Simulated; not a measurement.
# F6CdTi, a composed functional: a self-consistent calculation at fixed positions

Program: an electronic-structure code (development build), plane waves with its own PAW datasets. The cell is strained, with displaced atoms. It was generated, and needn't be a real material.

## Input

Lengths are in Å, energies in eV and positions fractional. Keys for the starting density, mixing and convergence are left out.

```yaml
crystal:
  lattice:
    - [5.281155, 0.011676, -0.039769]
    - [-2.630466, 4.564602, 0.079206]
    - [-2.672301, 1.57809, 4.650545]
  atoms:
    - { symbol: F, position: [0.409471, 0.976285, 0.215378] }
    - { symbol: F, position: [0.015845, 0.19342, 0.227344] }
    - { symbol: F, position: [0.768314, 0.600162, 0.205941] }
    - { symbol: F, position: [0.61962, 0.043133, 0.796039] }
    - { symbol: F, position: [0.936592, 0.771508, 0.790743] }
    - { symbol: F, position: [0.22712, 0.386145, 0.794116] }
    - { symbol: Cd, position: [0.982769, 0.991423, 0.992585] }
    - { symbol: Ti, position: [0.480162, 0.475928, 0.498293] }
kpoints:
  mp_grid: { grid: [3, 3, 2], shift: [0, 0, 0] }
magnetization:
  spin_polarized: false
scf:
  occupations: { method: gaussian, width: 0.0499 }
hamiltonian:
  pseudopotentials: { kind: paw }
  xc:
    exchange: pbe
    correlation: pbe
    exx: { coeff: 0.383, omega: 0.241 }
basis:
  ecutwfc: 420
```

## Result

The hybrid ran on the mesh above. Its free energy and density were then corrected to a 4×4×4 mesh, by adding the change that a PBE run showed between the two meshes.

- Free energy: -15601.5293 eV per cell, -1950.1912 eV per atom (its zero depends on the PAW datasets)
- Valence electrons: 74
- k-points at the start of the run: 10
- Spin: not polarised

Electrons near each atom are the smooth valence density's integral over a sphere (radii in Å: F 0.96, Cd 1.40, Ti 1.40). The spheres may overlap, only waves up to 11 Å⁻¹ are summed, and the values aren't ionic charges.

| Atom | Electrons |
|---|---|
| F 1 | 6.72 |
| F 2 | 6.73 |
| F 3 | 6.77 |
| F 4 | 6.84 |
| F 5 | 6.79 |
| F 6 | 6.75 |
| Cd 7 | 20.50 |
| Ti 8 | 9.74 |

Long-wave Fourier components of the smooth valence density, as the integral over the cell of the density times exp(-iG·r), in electrons:

| h k l | d, Å | Re | Im |
|---|---|---|---|
| 0 0 1 | 4.609 | 16.9 | 0.39 |
| 1 -1 -1 | 4.367 | 12.6 | -0.88 |
| 1 0 0 | 4.349 | 11.4 | 3.43 |
| 0 1 0 | 4.305 | 13.2 | -1.24 |
| 0 1 1 | 3.859 | 22.1 | 1.86 |
| 1 0 -1 | 3.819 | 21.8 | 2.47 |
| 1 -1 0 | 3.763 | 24.1 | 0.94 |
| 1 -1 -2 | 2.791 | 21.8 | -1.61 |
| 1 0 1 | 2.759 | 20.6 | 3.98 |
| 0 1 -1 | 2.723 | 21.1 | 2.36 |
| 1 1 0 | 2.644 | 4.28 | 4.22 |
| 2 -1 -1 | 2.640 | 3.55 | 1.20 |
| 1 -2 -1 | 2.633 | 3.98 | -1.21 |
| 0 1 2 | 2.394 | 2.16 | 2.02 |

This state isn't known to be the ground state.
